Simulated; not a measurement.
# Ge2ThRu2, PBE: a self-consistent calculation at fixed positions

Program: an electronic-structure code (development build), plane waves with its own PAW datasets. The cell matches entry 1539361 of the Crystallography Open Database, at 1.030 times its volume per atom.

## Input

Lengths are in Å, energies in eV and positions fractional. Keys for the starting density, mixing and convergence are left out.

```yaml
crystal:
  lattice:
    - [-2.15326504, 2.15326504, 5.02058185]
    - [2.15326504, -2.15326504, 5.02058185]
    - [2.15326504, 2.15326504, -5.02058185]
  atoms:
    - { symbol: Ge, position: [0.375, 0.375, 0.0] }
    - { symbol: Ge, position: [0.625, 0.625, 0.0] }
    - { symbol: Th, position: [0.0, 0.0, 0.0] }
    - { symbol: Ru, position: [0.75, 0.25, 0.5] }
    - { symbol: Ru, position: [0.25, 0.75, 0.5] }
kpoints:
  mp_grid: { grid: [5, 5, 6], shift: [0.5, 0.5, 0.5] }
magnetization:
  spin_polarized: false
scf:
  occupations: { method: fermi_dirac }
hamiltonian:
  pseudopotentials: { kind: paw }
  xc: pbe
basis:
  ecutwfc: 420
```

## Result

- Free energy: -33584.3909 eV per cell, -6716.8782 eV per atom (its zero depends on the PAW datasets)
- Energy extrapolated to zero smearing: -33584.3532 eV per cell
- Valence electrons: 72
- k-points at the start of the run: 45
- Spin: not polarised

Electrons near each atom are the smooth valence density's integral over a sphere (radii in Å: Ge 1.40, Th 1.40, Ru 1.40). The spheres may overlap, only waves up to 11 Å⁻¹ are summed, and the values aren't ionic charges.

| Atom | Electrons |
|---|---|
| Ge 1 | 13.40 |
| Ge 2 | 13.40 |
| Th 3 | 8.46 |
| Ru 4 | 15.31 |
| Ru 5 | 15.31 |

Long-wave Fourier components of the smooth valence density, as its integral over the cell times exp(-iG·r), in electrons:

| h k l | d, Å | Re | Im |
|---|---|---|---|
| 1 1 -1 | 5.021 | -18.9 | 0.00 |
| 0 1 0 | 3.958 | -9.67 | 0.00 |
| 0 1 -1 | 3.958 | -9.67 | 0.00 |
| 1 0 0 | 3.958 | -9.67 | 0.00 |
| 1 0 -1 | 3.958 | -9.67 | 0.00 |
| 0 0 1 | 3.045 | 3.74 | 0.00 |
| 1 -1 0 | 3.045 | 3.74 | 0.00 |
| 1 2 -2 | 2.643 | 15.5 | 0.00 |
| 1 2 -1 | 2.643 | 15.5 | 0.00 |
| 2 1 -2 | 2.643 | 15.5 | 0.00 |
| 2 1 -1 | 2.643 | 15.5 | 0.00 |
| 0 2 -1 | 2.604 | 19.4 | 0.00 |
| 1 1 0 | 2.604 | 19.4 | 0.00 |
| 1 1 -2 | 2.604 | 19.4 | 0.00 |

This state isn't known to be the ground state.
